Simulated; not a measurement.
# S6P2Bi2, RPBE with spin-orbit coupling: a self-consistent calculation at fixed positions

Program: an electronic-structure code (development build), plane waves with its own PAW datasets. The cell is a known structure type with other elements put in, then strained and with its atoms displaced. It was generated, and needn't be a real material.

## Input

Lengths are in Å, energies in eV and positions fractional. Keys for the starting density, mixing and convergence are left out.

```yaml
crystal:
  lattice:
    - [-0.064048, 6.846302, -0.191969]
    - [3.900332, -3.585615, 4.63743]
    - [3.802068, 3.511902, -4.607338]
  atoms:
    - { symbol: S, position: [0.481072, 0.347522, 0.29162] }
    - { symbol: S, position: [0.549669, 0.699593, 0.678447] }
    - { symbol: P, position: [0.325948, 0.29375, 0.647231] }
    - { symbol: P, position: [0.664588, 0.661512, 0.351448] }
    - { symbol: Bi, position: [0.988134, 0.771303, 0.769086] }
    - { symbol: Bi, position: [0.006648, 0.263377, 0.298003] }
    - { symbol: S, position: [0.43996, 0.208028, 0.767175] }
    - { symbol: S, position: [0.965689, 0.174937, 0.745249] }
    - { symbol: S, position: [0.560524, 0.797781, 0.204497] }
    - { symbol: S, position: [0.053905, 0.793337, 0.234033] }
kpoints:
  mp_grid: { grid: [4, 3, 3], shift: [0.0, 0.0, 0.5] }
magnetization:
  noncollinear: true
  spin_orbit: true
scf:
  occupations: { method: fermi_dirac, width: 0.011 }
hamiltonian:
  pseudopotentials: { kind: paw_fr }
  xc: rpbe
basis:
  ecutwfc: 420
```

## Result

- Free energy: -31856.7284 eV per cell, -3185.6728 eV per atom (its zero depends on the PAW datasets)
- Energy extrapolated to zero smearing: -31856.7280 eV per cell
- Valence electrons: 76
- k-points at the start of the run: 19
- Spin: spinor wavefunctions, with every site's spin moment under 0.01 μB

Electrons near each atom are the smooth valence density's integral over a sphere (radii in Å: S 1.32, P 1.39, Bi 1.40). The spheres may overlap, only waves up to 11 Å⁻¹ are summed, and the values aren't ionic charges.

| Atom | Electrons |
|---|---|
| S 1 | 5.77 |
| S 2 | 5.61 |
| P 3 | 5.78 |
| P 4 | 5.96 |
| Bi 5 | 12.71 |
| Bi 6 | 12.72 |
| S 7 | 5.69 |
| S 8 | 5.50 |
| S 9 | 5.28 |
| S 10 | 5.34 |

Long-wave Fourier components of the smooth valence density, as its integral over the cell times exp(-iG·r), in electrons:

| h k l | d, Å | Re | Im |
|---|---|---|---|
| 0 1 0 | 5.883 | -0.46 | 0.54 |
| 0 0 1 | 5.843 | -7.73 | 0.27 |
| 1 -1 1 | 5.606 | 11.2 | -1.00 |
| 1 0 0 | 5.313 | 11.8 | 0.59 |
| 1 -1 0 | 5.161 | 16.1 | -0.29 |
| 1 0 1 | 5.066 | 4.05 | 0.94 |
| 0 1 -1 | 4.521 | 11.6 | 0.36 |
| 0 1 1 | 3.851 | -4.53 | 8.74 |
| 1 -2 1 | 3.482 | 4.89 | 2.98 |
| 1 -1 2 | 3.437 | -5.20 | 1.94 |
| 2 -1 1 | 3.419 | 14.5 | -0.91 |
| 1 0 -1 | 3.325 | -0.47 | -0.73 |
| 1 1 0 | 3.313 | -1.50 | -0.50 |
| 1 -2 0 | 3.203 | -14.4 | -1.55 |

This state isn't known to be the ground state.
